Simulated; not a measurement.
# Lu2Cu10, PBE: a self-consistent calculation at fixed positions

Program: an electronic-structure code (development build), plane waves with its own PAW datasets. The cell is strained, with displaced atoms. It was generated, and needn't be a real material.

## Input

Lengths are in Å, energies in eV and positions fractional. Keys for the starting density, mixing and convergence are left out.

```yaml
crystal:
  lattice:
    - [-3.501148, 0.002594, 3.498014]
    - [3.502375, -0.022397, 3.499241]
    - [-0.024991, 6.941898, -0.019803]
  atoms:
    - { symbol: Lu, position: [0.985643, 0.004057, 0.998546] }
    - { symbol: Lu, position: [0.491713, 0.507011, 0.519399] }
    - { symbol: Cu, position: [0.997045, 0.259738, 0.60366] }
    - { symbol: Cu, position: [0.517035, 0.766242, 0.118024] }
    - { symbol: Cu, position: [0.272882, 0.513419, 0.917577] }
    - { symbol: Cu, position: [0.737034, 0.954806, 0.374428] }
    - { symbol: Cu, position: [0.245735, 0.003297, 0.373161] }
    - { symbol: Cu, position: [0.710324, 0.509311, 0.887256] }
    - { symbol: Cu, position: [0.025401, 0.752257, 0.644646] }
    - { symbol: Cu, position: [0.456522, 0.221099, 0.11894] }
    - { symbol: Cu, position: [0.047383, 0.441283, 0.221825] }
    - { symbol: Cu, position: [0.507221, 0.007331, 0.737204] }
kpoints:
  mp_grid: { grid: [4, 4, 3], shift: [0.5, 0.0, 0.0] }
magnetization:
  spin_polarized: false
scf:
  occupations: { method: fermi_dirac }
  lower_state_search: "off"
hamiltonian:
  pseudopotentials: { kind: paw }
  xc: pbe
basis:
  ecutwfc: 420
```

## Result

- Free energy: -95717.1805 eV per cell, -7976.4317 eV per atom (its zero depends on the PAW datasets)
- Energy extrapolated to zero smearing: -95717.0893 eV per cell
- Valence electrons: 240
- k-points at the start of the run: 24
- Spin: not polarised

Electrons near each atom are the smooth valence density's integral over a sphere (radii in Å: Lu 1.40, Cu 1.40). The spheres may overlap, only waves up to 11 Å⁻¹ are summed, and the values aren't ionic charges.

| Atom | Electrons |
|---|---|
| Lu 1 | 22.96 |
| Lu 2 | 22.90 |
| Cu 3 | 18.67 |
| Cu 4 | 19.06 |
| Cu 5 | 19.07 |
| Cu 6 | 18.81 |
| Cu 7 | 18.87 |
| Cu 8 | 18.90 |
| Cu 9 | 18.77 |
| Cu 10 | 19.05 |
| Cu 11 | 18.59 |
| Cu 12 | 18.33 |

Long-wave Fourier components of the smooth valence density, as the integral over the cell of the density times exp(-iG·r), in electrons:

| h k l | d, Å | Re | Im |
|---|---|---|---|
| 0 0 1 | 6.942 | 7.03 | -1.06 |
| 0 1 0 | 4.951 | 4.59 | 0.55 |
| 1 0 0 | 4.949 | -7.87 | -9.02 |
| 0 1 -1 | 4.048 | -2.81 | 15.7 |
| 1 0 1 | 4.032 | -14.8 | 6.43 |
| 1 0 -1 | 4.028 | 0.53 | -7.91 |
| 0 1 1 | 4.013 | -15.6 | -16.2 |
| 1 -1 0 | 3.502 | 16.8 | 14.2 |
| 1 1 0 | 3.499 | -0.81 | -0.95 |
| 0 0 2 | 3.471 | 19.4 | -13.2 |
| 1 -1 1 | 3.135 | 17.2 | -2.13 |
| 1 1 -1 | 3.131 | 3.46 | -12.9 |
| 1 -1 -1 | 3.118 | -8.84 | 5.29 |
| 1 1 1 | 3.117 | -4.89 | 22.2 |

This state isn't known to be the ground state.
